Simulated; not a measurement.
# ZrBr2, revPBE: a self-consistent calculation at fixed positions

Program: an electronic-structure code (development build), plane waves with its own PAW datasets. The cell is a crystal's, with a point defect. It was generated, and needn't be a real material.

## Input

Lengths are in Å, energies in eV and positions fractional. Keys for the starting density, mixing and convergence are left out.

```yaml
crystal:
  lattice:
    - [3.573169, -0.030618, -0.009962]
    - [-1.813101, 2.963018, 0.011853]
    - [-1.822033, 1.019075, 9.554133]
  atoms:
    - { symbol: Zr, position: [0.936206, 0.297999, 0.385973] }
    - { symbol: Br, position: [0.412718, 0.697344, 0.152585] }
    - { symbol: Br, position: [0.58422, 0.424369, 0.821538] }
kpoints:
  mp_grid: { grid: [6, 6, 2], shift: [0.0, 0.0, 0.5] }
magnetization:
  spin_polarized: false
scf:
  occupations: { method: fermi_dirac, width: 0.0137 }
  lower_state_search: "off"
hamiltonian:
  pseudopotentials: { kind: paw }
  xc: revpbe
basis:
  ecutwfc: 420
```

## Result

- Free energy: -9763.9845 eV per cell, -3254.6615 eV per atom (its zero depends on the PAW datasets)
- Energy extrapolated to zero smearing: -9763.9821 eV per cell
- Valence electrons: 26
- k-points at the start of the run: 36
- Spin: not polarised

Electrons near each atom are the smooth valence density's integral over a sphere (radii in Å: Zr 1.40, Br 1.40). The spheres may overlap, only waves up to 11 Å⁻¹ are summed, and the values aren't ionic charges.

| Atom | Electrons |
|---|---|
| Zr 1 | 9.73 |
| Br 2 | 6.02 |
| Br 3 | 5.82 |

Long-wave Fourier components of the smooth valence density, as its integral over the cell times exp(-iG·r), in electrons:

| h k l | d, Å | Re | Im |
|---|---|---|---|
| 0 0 1 | 9.547 | -1.72 | -6.59 |
| 0 0 2 | 4.773 | -3.74 | 7.94 |
| 0 0 3 | 3.182 | -2.44 | -6.92 |
| 1 -1 -1 | 3.064 | -4.37 | -7.15 |
| 1 0 0 | 3.014 | 0.35 | 2.17 |
| 1 -1 0 | 3.006 | -2.80 | 4.68 |
| 1 0 -1 | 2.967 | -5.21 | 1.81 |
| 0 1 0 | 2.930 | -4.95 | -3.98 |
| 0 1 1 | 2.889 | -0.62 | 4.44 |
| 1 -1 -2 | 2.836 | -0.92 | 2.79 |
| 1 0 1 | 2.789 | -6.51 | -5.13 |
| 0 1 -1 | 2.721 | 0.33 | 4.63 |
| 1 -1 1 | 2.704 | 8.85 | 1.27 |
| 1 0 -2 | 2.682 | 6.30 | -4.92 |

This state isn't known to be the ground state.
